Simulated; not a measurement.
# OBr3Li7, PBEsol: a self-consistent calculation at fixed positions

Program: an electronic-structure code (development build), plane waves with its own PAW datasets. The cell is a crystal's, with a point defect. It was generated, and needn't be a real material.

## Input

Lengths are in Å, energies in eV and positions fractional. Keys for the starting density, mixing and convergence are left out.

```yaml
crystal:
  lattice:
    - [-0.031367, 3.901024, -0.000252]
    - [4.006973, -0.031367, 0.048127]
    - [1.858929, 1.935504, -10.883944]
  atoms:
    - { symbol: O, position: [0.0615, 0.084624, 0.82171] }
    - { symbol: Br, position: [0.282143, 0.347501, 0.374838] }
    - { symbol: Br, position: [0.707097, 0.648458, 0.614251] }
    - { symbol: Li, position: [0.543298, 0.058772, 0.803145] }
    - { symbol: Li, position: [0.1501, 0.5568, 0.813909] }
    - { symbol: Li, position: [0.375028, 0.981259, 0.174335] }
    - { symbol: Li, position: [0.899123, 0.423569, 0.194127] }
    - { symbol: Li, position: [0.969661, 0.996138, 0.002289] }
    - { symbol: Br, position: [0.503539, 0.493741, 0.005173] }
    - { symbol: Li, position: [0.158962, 0.227289, 0.635723] }
    - { symbol: Li, position: [0.832439, 0.842159, 0.368084] }
kpoints:
  mp_grid: { grid: [5, 5, 2], shift: [0.5, 0.0, 0.0] }
magnetization:
  spin_polarized: false
scf:
  occupations: { method: fermi_dirac }
  lower_state_search: "off"
hamiltonian:
  pseudopotentials: { kind: paw }
  xc: pbesol
basis:
  ecutwfc: 420
```

## Result

- Free energy: -10202.0942 eV per cell, -927.4631 eV per atom (its zero depends on the PAW datasets)
- Energy extrapolated to zero smearing: -10202.0936 eV per cell
- Valence electrons: 48
- k-points at the start of the run: 26
- Spin: not polarised

Electrons near each atom are the smooth valence density's integral over a sphere (radii in Å: O 0.95, Br 1.40, Li 1.40). The spheres may overlap, only waves up to 11 Å⁻¹ are summed, and the values aren't ionic charges.

| Atom | Electrons |
|---|---|
| O 1 | 5.64 |
| Br 2 | 6.11 |
| Br 3 | 6.13 |
| Li 4 | 3.26 |
| Li 5 | 3.12 |
| Li 6 | 2.74 |
| Li 7 | 2.71 |
| Li 8 | 2.95 |
| Br 9 | 6.13 |
| Li 10 | 2.86 |
| Li 11 | 2.63 |

Long-wave Fourier components of the smooth valence density, as its integral over the cell times exp(-iG·r), in electrons:

| h k l | d, Å | Re | Im |
|---|---|---|---|
| 0 0 1 | 10.905 | 2.98 | 4.82 |
| 0 0 2 | 5.453 | -2.63 | 3.70 |
| 0 1 0 | 3.957 | -0.57 | -3.88 |
| 0 1 1 | 3.923 | 2.96 | 2.00 |
| 1 0 0 | 3.840 | 2.76 | -2.72 |
| 1 0 1 | 3.840 | -0.11 | 1.98 |
| 0 0 3 | 3.635 | 1.33 | -1.64 |
| 0 1 -1 | 3.544 | 2.37 | -4.51 |
| 0 1 2 | 3.474 | -0.98 | 6.24 |
| 1 0 -1 | 3.437 | -0.35 | -4.27 |
| 1 0 2 | 3.437 | 0.96 | 6.27 |
| 0 1 -2 | 2.986 | -6.71 | -0.97 |
| 0 1 3 | 2.916 | -7.92 | -0.26 |
| 1 0 -2 | 2.908 | -7.74 | -0.82 |

This state isn't known to be the ground state.
